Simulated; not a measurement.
# Tl4S3, LDA with spin-orbit coupling: a self-consistent calculation at fixed positions

Program: an electronic-structure code (development build), plane waves with its own PAW datasets. The cell is a known structure type with other elements put in, at an estimated volume. It was generated, and needn't be a real material.

## Input

Lengths are in Å, energies in eV and positions fractional. Keys for the starting density, mixing and convergence are left out.

```yaml
crystal:
  lattice:
    - [2.037475, 3.529005, 0.0]
    - [-2.037475, 3.529005, 0.0]
    - [0.0, -2.35267, 12.827087]
  atoms:
    - { symbol: Tl, position: [0.142, 0.142, 0.426] }
    - { symbol: Tl, position: [0.858, 0.858, 0.574] }
    - { symbol: Tl, position: [0.287, 0.287, 0.861] }
    - { symbol: Tl, position: [0.713, 0.713, 0.139] }
    - { symbol: S, position: [0.0, 0.0, 0.0] }
    - { symbol: S, position: [0.426, 0.426, 0.278] }
    - { symbol: S, position: [0.574, 0.574, 0.722] }
kpoints:
  mp_grid: { grid: [5, 5, 2], shift: [0.5, 0.5, 0.0] }
magnetization:
  noncollinear: true
  spin_orbit: true
scf:
  occupations: { method: cold, width: 0.1338 }
hamiltonian:
  pseudopotentials: { kind: paw_fr }
  xc: lda
basis:
  ecutwfc: 420
```

## Result

- Free energy: -47332.2292 eV per cell, -6761.7470 eV per atom (its zero depends on the PAW datasets)
- Energy extrapolated to zero smearing: -47332.2252 eV per cell
- Valence electrons: 70
- k-points at the start of the run: 18
- Spin: spinor wavefunctions, with every site's spin moment under 0.01 μB

Electrons near each atom are the smooth valence density's integral over a sphere (radii in Å: Tl 1.40, S 1.32). The spheres may overlap, only waves up to 11 Å⁻¹ are summed, and the values aren't ionic charges.

| Atom | Electrons |
|---|---|
| Tl 1 | 11.25 |
| Tl 2 | 11.25 |
| Tl 3 | 11.17 |
| Tl 4 | 11.17 |
| S 5 | 5.07 |
| S 6 | 5.07 |
| S 7 | 5.07 |

Long-wave Fourier components of the smooth valence density, as its integral over the cell times exp(-iG·r), in electrons:

| h k l | d, Å | Re | Im |
|---|---|---|---|
| 0 0 1 | 12.827 | -2.51 | 0.00 |
| 0 0 2 | 6.413 | 4.88 | 0.00 |
| 0 0 3 | 4.276 | -11.1 | 0.00 |
| 1 1 -1 | 3.514 | 3.79 | 0.00 |
| 0 1 0 | 3.514 | 3.78 | 0.00 |
| 1 0 0 | 3.514 | 3.78 | 0.00 |
| 0 1 -1 | 3.471 | -10.5 | 0.00 |
| 1 0 -1 | 3.471 | -10.5 | 0.00 |
| 1 1 0 | 3.471 | -10.5 | 0.00 |
| 1 1 -2 | 3.313 | -3.45 | 0.00 |
| 0 1 1 | 3.313 | -3.44 | 0.00 |
| 1 0 1 | 3.313 | -3.44 | 0.00 |
| 0 1 -2 | 3.208 | -10.3 | 0.00 |
| 1 0 -2 | 3.208 | -10.3 | 0.00 |

This state isn't known to be the ground state.
